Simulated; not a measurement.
# Na4HgP2, r2SCAN with spin-orbit coupling: a self-consistent calculation at fixed positions

Program: an electronic-structure code (development build), plane waves with its own PAW datasets. The cell matches entry 7222946 of the Crystallography Open Database, at 0.984 times its volume per atom.

## Input

Lengths are in Å, energies in eV and positions fractional. Keys for the starting density, mixing and convergence are left out.

```yaml
crystal:
  lattice:
    - [4.980298, 0.0, 0.0]
    - [-2.490149, 4.313069, 0.0]
    - [0.0, -2.875376, 8.435409]
  atoms:
    - { symbol: Na, position: [0.2075, 0.415, 0.6225] }
    - { symbol: Na, position: [0.7925, 0.585, 0.3775] }
    - { symbol: Hg, position: [0.0, 0.0, 0.0] }
    - { symbol: P, position: [0.0933, 0.1866, 0.2799] }
    - { symbol: P, position: [0.9067, 0.8134, 0.7201] }
    - { symbol: Na, position: [0.4019, 0.8038, 0.2057] }
    - { symbol: Na, position: [0.5981, 0.1962, 0.7943] }
kpoints:
  mp_grid: { grid: [4, 5, 2], shift: [0.5, 0.5, 0.0] }
magnetization:
  noncollinear: true
  spin_orbit: true
scf:
  occupations: { method: fermi_dirac }
hamiltonian:
  pseudopotentials: { kind: paw_fr }
  xc: r2scan
basis:
  ecutwfc: 500
```

## Result

- Free energy: -21278.3602 eV per cell, -3039.7657 eV per atom (its zero depends on the PAW datasets)
- Energy extrapolated to zero smearing: -21278.3600 eV per cell
- Valence electrons: 66
- k-points at the start of the run: 20
- Spin: spinor wavefunctions, with every site's spin moment under 0.01 μB

Electrons near each atom are the smooth valence density's integral over a sphere (radii in Å: Na 1.40, Hg 1.40, P 1.39). The spheres may overlap, only waves up to 11 Å⁻¹ are summed, and the values aren't ionic charges.

| Atom | Electrons |
|---|---|
| Na 1 | 8.27 |
| Na 2 | 8.27 |
| Hg 3 | 18.79 |
| P 4 | 4.52 |
| P 5 | 4.52 |
| Na 6 | 8.27 |
| Na 7 | 8.27 |

Long-wave Fourier components of the smooth valence density, as its integral over the cell times exp(-iG·r), in electrons:

| h k l | d, Å | Re | Im |
|---|---|---|---|
| 0 0 1 | 8.435 | 9.42 | 0.00 |
| 1 0 0 | 4.252 | 12.7 | 0.00 |
| 1 -1 0 | 4.252 | 12.7 | 0.00 |
| 0 1 -1 | 4.252 | 12.7 | 0.00 |
| 0 0 2 | 4.218 | -2.89 | 0.00 |
| 1 0 -1 | 4.082 | 9.81 | 0.00 |
| 1 -1 1 | 4.082 | 9.81 | 0.00 |
| 0 1 0 | 4.082 | 9.81 | 0.00 |
| 0 1 -2 | 3.564 | 6.38 | 0.00 |
| 1 0 1 | 3.564 | 6.38 | 0.00 |
| 1 -1 -1 | 3.564 | 6.38 | 0.00 |
| 1 0 -2 | 3.283 | 36.2 | 0.00 |
| 1 -1 2 | 3.283 | 36.2 | 0.00 |
| 0 1 1 | 3.283 | 36.2 | 0.00 |

This state isn't known to be the ground state.
